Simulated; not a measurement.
# Er2H4, r2SCAN: a self-consistent calculation at fixed positions

Program: an electronic-structure code (development build), plane waves with its own PAW datasets. The cell is a known structure type with other elements put in, at an estimated volume. It was generated, and needn't be a real material.

## Input

Lengths are in Å, energies in eV and positions fractional. Keys for the starting density, mixing and convergence are left out.

```yaml
crystal:
  lattice:
    - [-1.9591555, 1.9591555, 2.40354965]
    - [1.9591555, -1.9591555, 2.40354965]
    - [3.918311, 3.918311, -4.8070993]
  atoms:
    - { symbol: Er, position: [0.0, 0.0, 0.0], spin: 3.0 }
    - { symbol: Er, position: [0.0, 0.0, 0.5], spin: -3.0 }
    - { symbol: H, position: [0.75, 0.25, 0.25] }
    - { symbol: H, position: [0.75, 0.25, 0.75] }
    - { symbol: H, position: [0.25, 0.75, 0.25] }
    - { symbol: H, position: [0.25, 0.75, 0.75] }
kpoints:
  mp_grid: { grid: [6, 6, 3], shift: [0.5, 0.5, 0.5] }
magnetization:
  spin_polarized: true
scf:
  occupations: { method: fermi_dirac }
hamiltonian:
  pseudopotentials: { kind: paw }
  xc: r2scan
basis:
  ecutwfc: 500
```

## Result

- Free energy: -24267.4196 eV per cell, -4044.5699 eV per atom (its zero depends on the PAW datasets)
- Energy extrapolated to zero smearing: -24267.3514 eV per cell
- Valence electrons: 48
- k-points at the start of the run: 54 (the crystal's symmetry wasn't imposed)
- Spin: collinear
- Total spin moment of the cell: about 0.0 μB

Electrons near each atom are the smooth valence density's integral over a sphere (radii in Å: Er 1.40, H 0.66). The spheres may overlap, only waves up to 11 Å⁻¹ are summed, and the values aren't ionic charges. The spin moments are the program's own, from other spheres that don't overlap.

| Atom | Electrons | Spin moment, μB |
|---|---|---|
| Er 1 | 19.80 | 2.83 |
| Er 2 | 19.80 | -2.83 |
| H 3 | 0.69 | 0.00 |
| H 4 | 0.69 | 0.00 |
| H 5 | 0.69 | 0.00 |
| H 6 | 0.69 | 0.00 |

Long-wave Fourier components of the smooth valence density, as the integral over the cell of the density times exp(-iG·r), in electrons:

| h k l | d, Å | Re | Im |
|---|---|---|---|
| 0 1 0 | 3.037 | 28.9 | 0.00 |
| 0 1 -2 | 3.037 | 28.9 | 0.00 |
| 1 0 0 | 3.037 | 28.9 | 0.00 |
| 1 0 -2 | 3.037 | 28.9 | 0.00 |
| 0 0 2 | 2.771 | 24.4 | 0.00 |
| 1 -1 0 | 2.771 | 24.4 | 0.00 |
| 1 1 -2 | 2.404 | 22.0 | 0.00 |
| 1 -1 2 | 1.959 | 21.8 | 0.00 |
| 1 -1 -2 | 1.959 | 21.8 | 0.00 |
| 0 2 -2 | 1.816 | 19.7 | 0.00 |
| 1 1 0 | 1.816 | 19.7 | 0.00 |
| 1 1 -4 | 1.816 | 19.7 | 0.00 |
| 2 0 -2 | 1.816 | 19.7 | 0.00 |
| 0 1 2 | 1.646 | 15.6 | 0.00 |

This state isn't known to be the ground state. An open f shell has many self-consistent states, and a run often ends in a higher one.
